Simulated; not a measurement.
# Zn4Te4N8H16, r2SCAN: a self-consistent calculation at fixed positions

Program: an electronic-structure code (development build), plane waves with its own PAW datasets. The cell is a slab in vacuum. It was generated, and needn't be a real material.

## Input

Lengths are in Å, energies in eV and positions fractional. Keys for the starting density, mixing and convergence are left out.

```yaml
crystal:
  lattice:
    - [4.156379, 0.0, 0.0]
    - [-0.199355, -6.957189, 0.0]
    - [0.0, 0.0, 30.69454979]
  atoms:
    - { symbol: Zn, position: [0.660821, 0.060255, 0.39679143] }
    - { symbol: Zn, position: [0.455852, 0.089218, 0.62972372] }
    - { symbol: Zn, position: [0.114037, 0.552746, 0.37223002] }
    - { symbol: Zn, position: [0.972472, 0.590158, 0.60551476] }
    - { symbol: Te, position: [0.675384, 0.692223, 0.41504712] }
    - { symbol: Te, position: [0.466134, 0.710591, 0.64904346] }
    - { symbol: Te, position: [0.11691, 0.187047, 0.35211412] }
    - { symbol: Te, position: [0.936748, 0.195358, 0.5914756] }
    - { symbol: "N", position: [0.670237, 0.197222, 0.45806325] }
    - { symbol: "N", position: [0.46819, 0.213478, 0.69568125] }
    - { symbol: "N", position: [0.103159, 0.659019, 0.30778102] }
    - { symbol: "N", position: [0.900151, 0.711882, 0.54389648] }
    - { symbol: H, position: [0.658745, 0.321342, 0.45357809] }
    - { symbol: H, position: [0.470775, 0.365331, 0.69141757] }
    - { symbol: H, position: [0.169367, 0.823861, 0.30848366] }
    - { symbol: H, position: [0.972955, 0.840386, 0.54370642] }
    - { symbol: H, position: [0.881121, 0.162217, 0.47417887] }
    - { symbol: H, position: [0.708925, 0.201019, 0.71095805] }
    - { symbol: H, position: [0.898874, 0.617378, 0.29478272] }
    - { symbol: H, position: [0.744656, 0.670537, 0.53014242] }
    - { symbol: "N", position: [0.452617, 0.137575, 0.48785436] }
    - { symbol: "N", position: [0.251621, 0.145429, 0.72307787] }
    - { symbol: "N", position: [0.395171, 0.588524, 0.28280432] }
    - { symbol: "N", position: [0.186548, 0.62935, 0.51955208] }
    - { symbol: H, position: [0.443511, 0.97372, 0.48133688] }
    - { symbol: H, position: [0.225895, 0.005306, 0.71340491] }
    - { symbol: H, position: [0.404381, 0.478735, 0.28587076] }
    - { symbol: H, position: [0.209659, 0.507684, 0.52230872] }
    - { symbol: H, position: [0.752561, 0.135965, 0.27692213] }
    - { symbol: H, position: [0.551014, 0.142487, 0.5139879] }
    - { symbol: H, position: [0.069504, 0.626006, 0.48380619] }
    - { symbol: H, position: [0.911171, 0.667941, 0.71859346] }
kpoints:
  mp_grid: { grid: [4, 3, 1], shift: [0.5, 0.0, 0.0] }
magnetization:
  spin_polarized: false
scf:
  occupations: { method: fermi_dirac }
  lower_state_search: "off"
hamiltonian:
  pseudopotentials: { kind: paw }
  xc: r2scan
efield:
  axis: 3
  dipole_correction: true
  amplitude: 0.163
basis:
  ecutwfc: 500
```

## Result

- Free energy: -44603.6043 eV per cell, -1393.8626 eV per atom (its zero depends on the PAW datasets)
- Energy extrapolated to zero smearing: -44603.4465 eV per cell
- Valence electrons: 168
- k-points at the start of the run: 6
- Spin: not polarised

Electrons near each atom are the smooth valence density's integral over a sphere (radii in Å: Zn 1.40, Te 1.40, N 1.02, H 0.66). The spheres may overlap, only waves up to 11 Å⁻¹ are summed, and the values aren't ionic charges.

| Atom | Electrons |
|---|---|
| Zn 1 | 11.34 |
| Zn 2 | 11.38 |
| Zn 3 | 11.33 |
| Zn 4 | 11.28 |
| Te 5 | 14.23 |
| Te 6 | 14.14 |
| Te 7 | 14.15 |
| Te 8 | 14.27 |
| N 9 | 5.86 |
| N 10 | 5.62 |
| N 11 | 5.28 |
| N 12 | 5.68 |
| H 13 | 1.28 |
| H 14 | 0.88 |
| H 15 | 0.71 |
| H 16 | 1.12 |
| H 17 | 0.92 |
| H 18 | 0.78 |
| H 19 | 1.02 |
| H 20 | 1.44 |
| N 21 | 5.70 |
| N 22 | 5.35 |
| N 23 | 5.24 |
| N 24 | 5.38 |
| H 25 | 0.76 |
| H 26 | 0.97 |
| H 27 | 1.58 |
| H 28 | 1.33 |
| H 29 | 0.45 |
| H 30 | 1.24 |
| H 31 | 0.71 |
| H 32 | 0.45 |

Long-wave Fourier components of the smooth valence density, as its integral over the cell times exp(-iG·r), in electrons:

| h k l | d, Å | Re | Im |
|---|---|---|---|
| 0 0 1 | 30.695 | -116 | 1.19 |
| 0 0 2 | 15.347 | 11.6 | -0.67 |
| 0 0 3 | 10.232 | 54.0 | -0.67 |
| 0 0 4 | 7.674 | -52.9 | 1.32 |
| 0 1 0 | 6.957 | -1.15 | -1.69 |
| 0 1 1 | 6.785 | 4.58 | 9.35 |
| 0 1 -1 | 6.785 | -4.85 | -9.86 |
| 0 1 2 | 6.337 | 2.28 | -0.51 |
| 0 1 -2 | 6.337 | 1.64 | 6.35 |
| 0 0 5 | 6.139 | 25.4 | -1.67 |
| 0 1 3 | 5.753 | -6.35 | -12.1 |
| 0 1 -3 | 5.753 | 3.95 | 7.67 |
| 0 1 4 | 5.154 | -4.97 | 11.5 |
| 0 1 -4 | 5.154 | 1.67 | -12.1 |

This state isn't known to be the ground state.
